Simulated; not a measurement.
# CmO2, r2SCAN +U with spin-orbit coupling: a self-consistent calculation at fixed positions

Program: an electronic-structure code (development build), plane waves with its own PAW datasets. The cell is a known structure type with other elements put in, at an estimated volume, with no exact symmetry. It was generated, and needn't be a real material.

## Input

Lengths are in Å, energies in eV and positions fractional. Keys for the starting density, mixing and convergence are left out.

```yaml
crystal:
  lattice:
    - [0.0, 2.73289424, 2.73289424]
    - [2.73289424, 0.0, 2.73289424]
    - [2.73289424, 2.73289424, 0.0]
  atoms:
    - { symbol: Cm, position: [0.004238356, 0.014929728, 0.010889144] }
    - { symbol: O, position: [0.257993333, 0.241755296, 0.239944013] }
    - { symbol: O, position: [0.733422247, 0.777071844, 0.731053852] }
kpoints:
  mp_grid: { grid: [6, 6, 6], shift: [0.0, 0.0, 0.0] }
magnetization:
  noncollinear: true
  spin_orbit: true
scf:
  occupations: { method: fermi_dirac }
hamiltonian:
  pseudopotentials: { kind: paw_fr }
  xc: r2scan
  hubbard:
    projectors: all-electron-ortho-atomic
    sites: [{ species: Cm, l: f, u_eff: 2.65 }]
basis:
  ecutwfc: 500
```

## Result

- Free energy: -17311.3341 eV per cell, -5770.4447 eV per atom (its zero depends on the PAW datasets)
- Energy extrapolated to zero smearing: -17311.3341 eV per cell
- Valence electrons: 30
- k-points at the start of the run: 112
- Spin: spinor wavefunctions, with every site's spin moment under 0.01 μB

Electrons near each atom are the smooth valence density's integral over a sphere (radii in Å: Cm 1.40, O 0.95). The spheres may overlap, only waves up to 11 Å⁻¹ are summed, and the values aren't ionic charges.

| Atom | Electrons |
|---|---|
| Cm 1 | 15.26 |
| O 2 | 5.72 |
| O 3 | 5.72 |

Eigenvalues of the Hubbard occupation matrices (spin and orbital together):

- Cm 1 5f: 0.06 0.06 0.08 0.08 0.09 0.09 0.15 0.15 1.00 1.00 1.00 1.00 1.00 1.00

Long-wave Fourier components of the smooth valence density, as the integral over the cell of the density times exp(-iG·r), in electrons:

| h k l | d, Å | Re | Im |
|---|---|---|---|
| 0 1 0 | 3.156 | 10.9 | -0.99 |
| 1 0 0 | 3.156 | 9.20 | -0.28 |
| 1 1 1 | 3.156 | 9.70 | -1.85 |
| 0 0 1 | 3.156 | 9.65 | -0.69 |
| 0 1 1 | 2.733 | -0.12 | -1.66 |
| 1 0 1 | 2.733 | 0.03 | -1.82 |
| 1 1 0 | 2.733 | -0.10 | -0.75 |
| 1 -1 0 | 1.932 | 10.7 | 0.82 |
| 1 2 1 | 1.932 | 10.6 | -1.40 |
| 2 1 1 | 1.932 | 10.6 | -0.57 |
| 0 1 -1 | 1.932 | 10.7 | -0.98 |
| 1 0 -1 | 1.932 | 10.8 | -0.16 |
| 1 1 2 | 1.932 | 10.6 | -0.41 |
| 0 2 1 | 1.648 | 2.52 | -0.85 |

A later search on this cell and these settings reached a state 1166 meV per atom lower, so the state above isn't the ground state. An open f shell has many self-consistent states, and a run often ends in a higher one.
